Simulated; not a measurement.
# CeH, PBE: a self-consistent calculation at fixed positions

Program: an electronic-structure code (development build), plane waves with its own PAW datasets. The cell is a known structure type with other elements put in, then strained and with its atoms displaced. It was generated, and needn't be a real material.

## Input

Lengths are in Å, energies in eV and positions fractional. Keys for the starting density, mixing and convergence are left out.

```yaml
crystal:
  lattice:
    - [0.110168, 2.621468, 2.589322]
    - [2.754609, -0.041854, 2.741345]
    - [2.761769, 2.780649, -0.049013]
  atoms:
    - { symbol: Ce, position: [0.025999, 0.929187, 0.035116] }
    - { symbol: H, position: [0.519997, 0.501203, 0.477867] }
kpoints:
  mp_grid: { grid: [6, 6, 6], shift: [0.0, 0.0, 0.0] }
magnetization:
  spin_polarized: false
scf:
  occupations: { method: fermi_dirac }
  lower_state_search: "off"
hamiltonian:
  pseudopotentials: { kind: paw }
  xc: pbe
basis:
  ecutwfc: 420
```

## Result

- Free energy: -6591.9328 eV per cell, -3295.9664 eV per atom (its zero depends on the PAW datasets)
- Energy extrapolated to zero smearing: -6591.8248 eV per cell
- Valence electrons: 13
- k-points at the start of the run: 112
- Spin: not polarised

Electrons near each atom are the smooth valence density's integral over a sphere (radii in Å: Ce 1.40, H 0.66). The spheres may overlap, only waves up to 11 Å⁻¹ are summed, and the values aren't ionic charges.

| Atom | Electrons |
|---|---|
| Ce 1 | 9.30 |
| H 2 | 0.60 |

Long-wave Fourier components of the smooth valence density, as its integral over the cell times exp(-iG·r), in electrons:

| h k l | d, Å | Re | Im |
|---|---|---|---|
| 0 0 1 | 3.203 | 4.21 | -1.24 |
| 0 1 0 | 3.193 | 3.80 | 2.21 |
| 1 1 1 | 3.127 | 4.14 | 0.30 |
| 1 0 0 | 2.961 | 3.69 | -0.64 |
| 1 0 1 | 2.714 | 4.11 | -1.36 |
| 0 1 1 | 2.700 | 4.24 | 0.90 |
| 1 1 0 | 2.683 | 4.13 | 0.90 |
| 0 1 -1 | 1.984 | 1.66 | 0.90 |
| 1 1 2 | 1.959 | 1.87 | -0.17 |
| 1 2 1 | 1.943 | 1.65 | 0.68 |
| 1 -1 0 | 1.872 | 1.33 | -0.70 |
| 1 0 -1 | 1.865 | 1.49 | -0.04 |
| 2 1 1 | 1.840 | 1.39 | -0.15 |
| 1 0 2 | 1.685 | 0.07 | -0.29 |

This state isn't known to be the ground state.
